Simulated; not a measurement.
# Cl12Hf2Fe2, PBE: a self-consistent calculation at fixed positions

Program: an electronic-structure code (development build), plane waves with its own PAW datasets. The cell is strained, with displaced atoms. It was generated, and needn't be a real material.

## Input

Lengths are in Å, energies in eV and positions fractional. Keys for the starting density, mixing and convergence are left out.

```yaml
crystal:
  lattice:
    - [2.924939, 5.379138, -0.210589]
    - [-3.250855, 5.567306, -0.117798]
    - [-0.174208, -0.355951, 11.462283]
  atoms:
    - { symbol: Cl, position: [0.356431, 0.968808, 0.630301] }
    - { symbol: Cl, position: [0.703754, 0.334102, 0.616901] }
    - { symbol: Cl, position: [0.989314, 0.684606, 0.634278] }
    - { symbol: Cl, position: [0.69323, 0.965612, 0.867608] }
    - { symbol: Cl, position: [0.973199, 0.338574, 0.864505] }
    - { symbol: Cl, position: [0.339842, 0.694346, 0.874017] }
    - { symbol: Cl, position: [0.661098, 0.023006, 0.372495] }
    - { symbol: Cl, position: [0.333248, 0.657799, 0.368926] }
    - { symbol: Cl, position: [0.014851, 0.309485, 0.367966] }
    - { symbol: Cl, position: [0.327531, 0.010731, 0.125296] }
    - { symbol: Cl, position: [0.032858, 0.659006, 0.132713] }
    - { symbol: Cl, position: [0.667723, 0.296203, 0.133786] }
    - { symbol: Hf, position: [0.683267, 0.650318, 0.750545] }
    - { symbol: Hf, position: [0.338816, 0.341855, 0.241211] }
    - { symbol: Fe, position: [0.010417, 0.979691, 0.75471] }
    - { symbol: Fe, position: [0.005803, 0.982062, 0.249958] }
kpoints:
  mp_grid: { grid: [4, 3, 2], shift: [0.0, 0.0, 0.0] }
magnetization:
  spin_polarized: false
scf:
  occupations: { method: fermi_dirac }
  lower_state_search: "off"
hamiltonian:
  pseudopotentials: { kind: paw }
  xc: pbe
basis:
  ecutwfc: 420
```

## Result

- Free energy: -53376.4860 eV per cell, -3336.0304 eV per atom (its zero depends on the PAW datasets)
- Energy extrapolated to zero smearing: -53376.4238 eV per cell
- Valence electrons: 168
- k-points at the start of the run: 14
- Spin: not polarised

Electrons near each atom are the smooth valence density's integral over a sphere (radii in Å: Cl 1.28, Hf 1.40, Fe 1.40). The spheres may overlap, only waves up to 11 Å⁻¹ are summed, and the values aren't ionic charges.

| Atom | Electrons |
|---|---|
| Cl 1 | 6.25 |
| Cl 2 | 6.22 |
| Cl 3 | 6.25 |
| Cl 4 | 6.26 |
| Cl 5 | 6.34 |
| Cl 6 | 6.26 |
| Cl 7 | 6.23 |
| Cl 8 | 6.24 |
| Cl 9 | 6.19 |
| Cl 10 | 6.21 |
| Cl 11 | 6.35 |
| Cl 12 | 6.31 |
| Hf 13 | 24.14 |
| Hf 14 | 24.12 |
| Fe 15 | 15.38 |
| Fe 16 | 15.38 |

Long-wave Fourier components of the smooth valence density, as its integral over the cell times exp(-iG·r), in electrons:

| h k l | d, Å | Re | Im |
|---|---|---|---|
| 0 0 1 | 11.442 | 1.45 | -0.19 |
| 0 0 2 | 5.721 | -77.9 | -1.43 |
| 0 1 0 | 5.515 | 5.30 | 3.51 |
| 1 1 0 | 5.458 | 9.51 | 1.99 |
| 1 0 0 | 5.232 | 8.18 | 0.94 |
| 1 1 -1 | 5.050 | -43.0 | 4.53 |
| 0 1 -1 | 4.972 | 40.5 | 0.94 |
| 0 1 1 | 4.964 | -39.7 | -0.67 |
| 1 0 -1 | 4.866 | 40.6 | -5.64 |
| 1 1 1 | 4.811 | 41.2 | -1.24 |
| 1 0 1 | 4.657 | -40.1 | 1.56 |
| 1 1 -2 | 4.078 | -9.82 | -4.93 |
| 1 0 -2 | 3.977 | -5.60 | -1.78 |
| 0 1 -2 | 3.975 | -0.62 | -4.58 |

This state isn't known to be the ground state.
